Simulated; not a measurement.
# ReO6Sr2, PBEsol +U: a self-consistent calculation at fixed positions

Program: an electronic-structure code (development build), plane waves with its own PAW datasets. The cell is a crystal's, with a point defect. It was generated, and needn't be a real material.

## Input

Lengths are in Å, energies in eV and positions fractional. Keys for the starting density, mixing and convergence are left out.

```yaml
crystal:
  lattice:
    - [-0.220479, 5.536218, 0.089291]
    - [5.65416, -0.220479, 0.055164]
    - [2.677457, 2.594121, -3.965383]
  atoms:
    - { symbol: Re, position: [0.502446, 0.494663, 0.000369] }
    - { symbol: O, position: [0.226925, 0.283584, 0.999755] }
    - { symbol: O, position: [0.281689, 0.773931, 0.002286] }
    - { symbol: O, position: [0.772034, 0.718113, 0.990085] }
    - { symbol: O, position: [0.718123, 0.224512, 0.999578] }
    - { symbol: O, position: [0.254823, 0.259637, 0.485931] }
    - { symbol: O, position: [0.7402, 0.741261, 0.515959] }
    - { symbol: Sr, position: [0.74361, 0.246733, 0.509502] }
    - { symbol: Sr, position: [0.248, 0.743782, 0.497824] }
kpoints:
  mp_grid: { grid: [4, 4, 5], shift: [0.0, 0.5, 0.5] }
magnetization:
  spin_polarized: true
scf:
  occupations: { method: cold, width: 0.0533 }
hamiltonian:
  pseudopotentials: { kind: paw }
  xc: pbesol
  hubbard:
    projectors: all-electron-ortho-atomic
    sites:
      - { species: Re, l: d, u_eff: 3.32 }
      - { species: O, l: p, u_eff: 0.0 }
    v: [{ species: [Re, O], l: [d, p], v: 0.69, r_cut: 2.212 }]
total_charge: -1
basis:
  ecutwfc: 420
```

## Result

- Free energy: -21079.2438 eV per cell, -2342.1382 eV per atom (its zero depends on the PAW datasets)
- Energy extrapolated to zero smearing: -21079.2438 eV per cell
- Valence electrons: 72
- k-points at the start of the run: 40
- Spin: collinear, with every site's spin moment under 0.01 μB

Electrons near each atom are the smooth valence density's integral over a sphere (radii in Å: Re 1.40, O 0.95, Sr 1.40). The spheres may overlap, only waves up to 11 Å⁻¹ are summed, and the values aren't ionic charges.

| Atom | Electrons |
|---|---|
| Re 1 | 14.64 |
| O 2 | 5.68 |
| O 3 | 5.61 |
| O 4 | 5.70 |
| O 5 | 5.62 |
| O 6 | 5.64 |
| O 7 | 5.64 |
| Sr 8 | 8.05 |
| Sr 9 | 8.06 |

Long-wave Fourier components of the smooth valence density, as its integral over the cell times exp(-iG·r), in electrons:

| h k l | d, Å | Re | Im |
|---|---|---|---|
| 0 1 0 | 4.670 | -12.3 | -0.33 |
| 1 0 0 | 4.629 | -12.3 | 0.13 |
| 0 1 1 | 4.577 | -11.4 | -0.39 |
| 1 0 1 | 4.488 | -12.6 | 0.21 |
| 1 -1 0 | 4.112 | 7.61 | -0.13 |
| 0 0 1 | 4.035 | 8.40 | 0.59 |
| 1 1 1 | 3.798 | 7.71 | -0.48 |
| 1 -1 -1 | 2.893 | 7.09 | -0.60 |
| 1 -1 1 | 2.867 | 7.20 | -0.31 |
| 0 2 1 | 2.820 | 8.72 | 0.51 |
| 1 1 0 | 2.818 | 7.02 | 0.57 |
| 2 0 1 | 2.761 | 8.18 | -0.05 |
| 1 1 2 | 2.716 | 6.51 | -0.39 |
| 1 -2 0 | 2.474 | -11.5 | 0.47 |

This state isn't known to be the ground state.
